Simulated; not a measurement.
# Mg4Sb4Eu2, PBE: a self-consistent calculation at fixed positions

Program: an electronic-structure code (development build), plane waves with its own PAW datasets. The cell matches entry 7222675 of the Crystallography Open Database, at 1.037 times its volume per atom.

## Input

Lengths are in Å, energies in eV and positions fractional. Keys for the starting density, mixing and convergence are left out.

```yaml
crystal:
  lattice:
    - [4.75178282, 0.0, 0.0]
    - [-2.37589141, 4.11516537, 0.0]
    - [0.0, 0.0, 15.63483302]
  atoms:
    - { symbol: Mg, position: [0.3333, 0.6667, 0.3154] }
    - { symbol: Mg, position: [0.3333, 0.6667, 0.8154] }
    - { symbol: Mg, position: [0.6667, 0.3333, 0.1846] }
    - { symbol: Mg, position: [0.6667, 0.3333, 0.6846] }
    - { symbol: Sb, position: [0.6667, 0.3333, 0.37355] }
    - { symbol: Sb, position: [0.6667, 0.3333, 0.87355] }
    - { symbol: Sb, position: [0.3333, 0.6667, 0.12645] }
    - { symbol: Sb, position: [0.3333, 0.6667, 0.62645] }
    - { symbol: Eu, position: [0.0, 0.0, 0.0] }
    - { symbol: Eu, position: [0.0, 0.0, 0.5] }
kpoints:
  mp_grid: { grid: [5, 5, 2], shift: [0.0, 0.0, 0.5] }
magnetization:
  spin_polarized: true
scf:
  occupations: { method: cold, width: 0.0671 }
hamiltonian:
  pseudopotentials: { kind: paw }
  xc: pbe
basis:
  ecutwfc: 420
```

## Result

- Free energy: -51173.5473 eV per cell, -5117.3547 eV per atom (its zero depends on the PAW datasets)
- Energy extrapolated to zero smearing: -51173.5672 eV per cell
- Valence electrons: 134
- k-points at the start of the run: 15
- Spin: collinear
- Total spin moment of the cell: about 14.0 μB

Electrons near each atom are the smooth valence density's integral over a sphere (radii in Å: Mg 1.40, Sb 1.40, Eu 1.40). The spheres may overlap, only waves up to 11 Å⁻¹ are summed, and the values aren't ionic charges. The spin moments are the program's own, from other spheres that don't overlap.

| Atom | Electrons | Spin moment, μB |
|---|---|---|
| Mg 1 | 8.85 | 0.00 |
| Mg 2 | 8.85 | 0.00 |
| Mg 3 | 8.85 | 0.00 |
| Mg 4 | 8.85 | 0.00 |
| Sb 5 | 13.24 | -0.03 |
| Sb 6 | 13.24 | -0.03 |
| Sb 7 | 13.24 | -0.03 |
| Sb 8 | 13.24 | -0.03 |
| Eu 9 | 14.76 | 6.89 |
| Eu 10 | 14.76 | 6.89 |

Long-wave Fourier components of the smooth valence density, as its integral over the cell times exp(-iG·r), in electrons:

| h k l | d, Å | Re | Im |
|---|---|---|---|
| 0 0 2 | 7.817 | 4.29 | 0.00 |
| 0 1 0 | 4.115 | -14.0 | 0.00 |
| 1 0 0 | 4.115 | -14.0 | 0.00 |
| 1 -1 0 | 4.115 | -14.0 | 0.00 |
| 0 0 4 | 3.909 | -21.9 | 0.00 |
| 0 1 2 | 3.641 | 49.8 | 0.00 |
| 0 1 -2 | 3.641 | 16.9 | 0.00 |
| 1 0 2 | 3.641 | 16.9 | 0.00 |
| 1 0 -2 | 3.641 | 49.8 | 0.00 |
| 1 -1 2 | 3.641 | 49.8 | 0.00 |
| 1 -1 -2 | 3.641 | 16.9 | 0.00 |
| 0 1 4 | 2.834 | 59.1 | 0.00 |
| 0 1 -4 | 2.834 | 13.8 | 0.00 |
| 1 0 4 | 2.834 | 13.8 | 0.00 |

This state isn't known to be the ground state.
